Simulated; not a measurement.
# Y2Ga2H2Si3, a composed functional: a self-consistent calculation at fixed positions

Program: an electronic-structure code (development build), plane waves with its own PAW datasets. The cell is a crystal's, with a point defect. It was generated, and needn't be a real material.

## Input

Lengths are in Å, energies in eV and positions fractional. Keys for the starting density, mixing and convergence are left out.

```yaml
crystal:
  lattice:
    - [6.344607, 3.72037, 0.061746]
    - [-2.099168, 3.693174, -0.116605]
    - [0.106516, -0.099329, 5.026844]
  atoms:
    - { symbol: "Y", position: [0.009512, 0.023534, 0.017799] }
    - { symbol: "Y", position: [0.489658, 0.474339, 0.974698] }
    - { symbol: Ga, position: [0.329634, 0.991259, 0.554745] }
    - { symbol: Ga, position: [0.832008, 0.498882, 0.564532] }
    - { symbol: H, position: [0.330445, 0.975541, 0.897661] }
    - { symbol: H, position: [0.816091, 0.508519, 0.897807] }
    - { symbol: Si, position: [0.148393, 0.492905, 0.439465] }
    - { symbol: Si, position: [0.691369, 0.035486, 0.435492] }
    - { symbol: Si, position: [0.016333, 0.809676, 0.530086] }
kpoints:
  mp_grid: { grid: [3, 4, 4], shift: [0.0, 0.5, 0.5] }
magnetization:
  spin_polarized: false
scf:
  occupations: { method: fermi_dirac, width: 0.0416 }
  lower_state_search: "off"
hamiltonian:
  pseudopotentials: { kind: paw }
  xc: { exchange: r2scan, correlation: pbe }
basis:
  ecutwfc: 500
```

## Result

- Free energy: -17239.9684 eV per cell, -1915.5520 eV per atom (its zero depends on the PAW datasets)
- Energy extrapolated to zero smearing: -17239.9587 eV per cell
- Valence electrons: 62
- k-points at the start of the run: 24
- Spin: not polarised

Electrons near each atom are the smooth valence density's integral over a sphere (radii in Å: Y 1.40, Ga 1.40, H 0.66, Si 1.40). The spheres may overlap, only waves up to 11 Å⁻¹ are summed, and the values aren't ionic charges.

| Atom | Electrons |
|---|---|
| Y 1 | 8.91 |
| Y 2 | 8.65 |
| Ga 3 | 12.22 |
| Ga 4 | 12.89 |
| H 5 | 0.68 |
| H 6 | 0.69 |
| Si 7 | 4.16 |
| Si 8 | 3.30 |
| Si 9 | 5.02 |

Long-wave Fourier components of the smooth valence density, as its integral over the cell times exp(-iG·r), in electrons:

| h k l | d, Å | Re | Im |
|---|---|---|---|
| 1 0 0 | 7.353 | 4.20 | -1.17 |
| 0 0 1 | 5.021 | -11.1 | 8.03 |
| 0 1 0 | 4.243 | 0.85 | 0.03 |
| 1 0 1 | 4.180 | -2.90 | -1.94 |
| 1 0 -1 | 4.113 | -2.16 | 0.79 |
| 1 1 0 | 3.698 | 2.13 | -14.3 |
| 2 0 0 | 3.677 | 1.13 | 15.1 |
| 1 -1 0 | 3.653 | 0.09 | -17.5 |
| 0 1 -1 | 3.333 | 0.15 | -1.18 |
| 0 1 1 | 3.156 | -1.02 | -4.92 |
| 1 -1 1 | 3.036 | 27.1 | 10.1 |
| 1 1 -1 | 3.035 | 10.8 | 13.9 |
| 2 0 1 | 2.991 | 11.0 | -14.6 |
| 2 0 -1 | 2.942 | 24.8 | -8.46 |

This state isn't known to be the ground state.
